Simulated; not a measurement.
# Si4Ce2Mn2, a composed functional: a self-consistent calculation at fixed positions

Program: an electronic-structure code (development build), plane waves with its own PAW datasets. The cell matches entry 1528025 of the Crystallography Open Database, at 1.002 times its volume per atom.

## Input

Lengths are in Å, energies in eV and positions fractional. Keys for the starting density, mixing and convergence are left out.

```yaml
crystal:
  lattice:
    - [2.05300212, 8.75004972, 0.0]
    - [2.05300212, -8.75004972, 0.0]
    - [0.0, 0.0, -4.02925556]
  atoms:
    - { symbol: Si, position: [0.465, 0.535, 0.75] }
    - { symbol: Si, position: [0.535, 0.465, 0.25] }
    - { symbol: Ce, position: [0.1013, 0.8987, 0.75] }
    - { symbol: Ce, position: [0.8987, 0.1013, 0.25] }
    - { symbol: Si, position: [0.3246, 0.6754, 0.75] }
    - { symbol: Si, position: [0.6754, 0.3246, 0.25] }
    - { symbol: Mn, position: [0.751, 0.249, 0.75] }
    - { symbol: Mn, position: [0.249, 0.751, 0.25] }
kpoints:
  mp_grid: { grid: [5, 5, 5], shift: [0.5, 0.5, 0.0] }
magnetization:
  spin_polarized: false
scf:
  occupations: { method: gaussian, width: 0.119 }
  lower_state_search: "off"
hamiltonian:
  pseudopotentials: { kind: paw }
  xc:
    exchange: { pbe: { weight: 1.0, kappa: 0.785, mu: 0.1525 } }
    correlation: pbe
basis:
  ecutwfc: 420
```

## Result

- Free energy: -23262.3116 eV per cell, -2907.7890 eV per atom (its zero depends on the PAW datasets)
- Energy extrapolated to zero smearing: -23262.2534 eV per cell
- Valence electrons: 70
- k-points at the start of the run: 27
- Spin: not polarised

Electrons near each atom are the smooth valence density's integral over a sphere (radii in Å: Si 1.40, Ce 1.40, Mn 1.40). The spheres may overlap, only waves up to 11 Å⁻¹ are summed, and the values aren't ionic charges.

| Atom | Electrons |
|---|---|
| Si 1 | 3.57 |
| Si 2 | 3.57 |
| Ce 3 | 9.34 |
| Ce 4 | 9.34 |
| Si 5 | 3.65 |
| Si 6 | 3.65 |
| Mn 7 | 14.66 |
| Mn 8 | 14.66 |

Long-wave Fourier components of the smooth valence density, as its integral over the cell times exp(-iG·r), in electrons:

| h k l | d, Å | Re | Im |
|---|---|---|---|
| 1 -1 0 | 8.750 | -20.3 | 0.00 |
| 2 -2 0 | 4.375 | 14.3 | 0.00 |
| 0 1 0 | 3.997 | 5.45 | 0.00 |
| 1 0 0 | 3.997 | 5.45 | 0.00 |
| 1 -1 1 | 3.660 | 7.15 | 0.00 |
| 1 -1 -1 | 3.660 | -7.15 | 0.00 |
| 1 -2 0 | 3.358 | -3.42 | 0.00 |
| 2 -1 0 | 3.358 | -3.42 | 0.00 |
| 2 -2 1 | 2.964 | 5.84 | 0.00 |
| 2 -2 -1 | 2.964 | -5.84 | 0.00 |
| 3 -3 0 | 2.917 | -24.7 | 0.00 |
| 0 1 1 | 2.838 | 13.2 | 0.00 |
| 0 1 -1 | 2.838 | -13.2 | 0.00 |
| 1 0 1 | 2.838 | -13.2 | 0.00 |

This state isn't known to be the ground state.
